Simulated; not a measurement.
# PtH4, a composed functional: a self-consistent calculation at fixed positions

Program: an electronic-structure code (development build), plane waves with its own PAW datasets. The system is an isolated atom, molecule or cluster in a periodic box.

## Input

Lengths are in Å, energies in eV and positions fractional. Keys for the starting density, mixing and convergence are left out.

```yaml
crystal:
  lattice:
    - [9.014834, 0.0, 0.0]
    - [0.0, 9.014834, 0.0]
    - [0.0, 0.0, 9.014834]
  atoms:
    - { symbol: Pt, position: [0.5, 0.5, 0.5] }
    - { symbol: H, position: [0.609875485, 0.609875485, 0.609875485] }
    - { symbol: H, position: [0.609875485, 0.390124515, 0.390124515] }
    - { symbol: H, position: [0.390124515, 0.609875485, 0.390124515] }
    - { symbol: H, position: [0.390124515, 0.390124515, 0.609875485] }
kpoints:
  mp_grid: { grid: [1, 1, 1], shift: [0.0, 0.0, 0.0] }
magnetization:
  spin_polarized: false
scf:
  occupations: { method: methfessel_paxton, width: 0.053 }
  lower_state_search: "off"
hamiltonian:
  pseudopotentials: { kind: paw }
  xc: { exchange: r2scan, correlation: pbe }
basis:
  ecutwfc: 500
```

## Result

- Free energy: -12592.5517 eV per cell, -2518.5103 eV per atom (its zero depends on the PAW datasets)
- Energy extrapolated to zero smearing: -12592.5418 eV per cell
- Valence electrons: 22
- k-points at the start of the run: 1
- Spin: not polarised

Electrons near each atom are the smooth valence density's integral over a sphere (radii in Å: Pt 1.40, H 0.66). The spheres may overlap, only waves up to 11 Å⁻¹ are summed, and the values aren't ionic charges.

| Atom | Electrons |
|---|---|
| Pt 1 | 16.92 |
| H 2 | 0.61 |
| H 3 | 0.61 |
| H 4 | 0.61 |
| H 5 | 0.61 |

Long-wave Fourier components of the smooth valence density, as its integral over the cell times exp(-iG·r), in electrons:

| h k l | d, Å | Re | Im |
|---|---|---|---|
| 0 0 1 | 9.015 | -19.8 | 0.00 |
| 0 1 0 | 9.015 | -19.8 | 0.00 |
| 1 0 0 | 9.015 | -19.8 | 0.00 |
| 0 1 1 | 6.375 | 18.0 | 0.00 |
| 0 1 -1 | 6.375 | 18.0 | 0.00 |
| 1 0 1 | 6.375 | 18.0 | 0.00 |
| 1 0 -1 | 6.375 | 18.0 | 0.00 |
| 1 1 0 | 6.375 | 18.0 | 0.00 |
| 1 -1 0 | 6.375 | 18.0 | 0.00 |
| 1 1 1 | 5.205 | -16.5 | -0.87 |
| 1 1 -1 | 5.205 | -16.5 | 0.87 |
| 1 -1 1 | 5.205 | -16.5 | 0.87 |
| 1 -1 -1 | 5.205 | -16.5 | -0.87 |
| 0 0 2 | 4.507 | 14.8 | 0.00 |

This state isn't known to be the ground state.
